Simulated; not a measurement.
# Si2LuRhCo, a composed functional: a self-consistent calculation at fixed positions

Program: an electronic-structure code (development build), plane waves with its own PAW datasets. The cell is a crystal's, with a point defect. It was generated, and needn't be a real material.

## Input

Lengths are in Å, energies in eV and positions fractional. Keys for the starting density, mixing and convergence are left out.

```yaml
crystal:
  lattice:
    - [0.130281, 3.992932, 0.010057]
    - [3.899114, 0.130281, 0.000365]
    - [2.01425, 2.049264, -4.783387]
  atoms:
    - { symbol: Si, position: [0.346465, 0.374123, 0.295355] }
    - { symbol: Si, position: [0.678294, 0.61185, 0.692244] }
    - { symbol: Lu, position: [0.005729, 0.954003, 0.974251] }
    - { symbol: Rh, position: [0.81407, 0.215995, 0.44377] }
    - { symbol: Co, position: [0.301455, 0.722727, 0.479502] }
kpoints:
  mp_grid: { grid: [3, 3, 2], shift: [0, 0, 0] }
magnetization:
  spin_polarized: false
scf:
  occupations: { method: gaussian, width: 0.0212 }
hamiltonian:
  pseudopotentials: { kind: paw }
  xc:
    exchange: hjs_pbesol
    correlation: pbesol
    exx: { coeff: 0.268, omega: 0.16 }
basis:
  ecutwfc: 420
```

## Result

The hybrid ran on the mesh above. Its free energy and density were then corrected to a 5×5×4 mesh, by adding the change that a PBEsol run showed between the two meshes.

- Free energy: -27361.5454 eV per cell, -5472.3091 eV per atom (its zero depends on the PAW datasets)
- Valence electrons: 67
- k-points at the start of the run: 10
- Spin: not polarised

Electrons near each atom are the smooth valence density's integral over a sphere (radii in Å: Si 1.40, Lu 1.40, Rh 1.40, Co 1.39). The spheres may overlap, only waves up to 11 Å⁻¹ are summed, and the values aren't ionic charges.

| Atom | Electrons |
|---|---|
| Si 1 | 4.91 |
| Si 2 | 4.03 |
| Lu 3 | 22.82 |
| Rh 4 | 17.14 |
| Co 5 | 17.59 |

Long-wave Fourier components of the smooth valence density, as its integral over the cell times exp(-iG·r), in electrons:

| h k l | d, Å | Re | Im |
|---|---|---|---|
| 0 0 1 | 4.789 | -8.94 | -3.50 |
| 1 0 0 | 3.687 | 17.8 | -2.31 |
| 1 0 1 | 3.674 | 18.7 | 3.74 |
| 0 1 1 | 3.606 | 13.1 | 5.28 |
| 0 1 0 | 3.606 | 15.9 | 6.91 |
| 1 1 1 | 2.882 | -5.50 | 5.35 |
| 1 -1 0 | 2.698 | -1.91 | 6.18 |
| 1 0 -1 | 2.498 | 14.8 | 0.65 |
| 1 0 2 | 2.486 | 12.1 | 1.50 |
| 1 1 0 | 2.473 | 34.3 | 0.40 |
| 0 1 2 | 2.469 | 15.6 | 13.6 |
| 0 1 -1 | 2.468 | 17.6 | -0.62 |
| 1 1 2 | 2.465 | 31.1 | 13.8 |
| 0 0 2 | 2.394 | 30.3 | 13.0 |

This state isn't known to be the ground state.
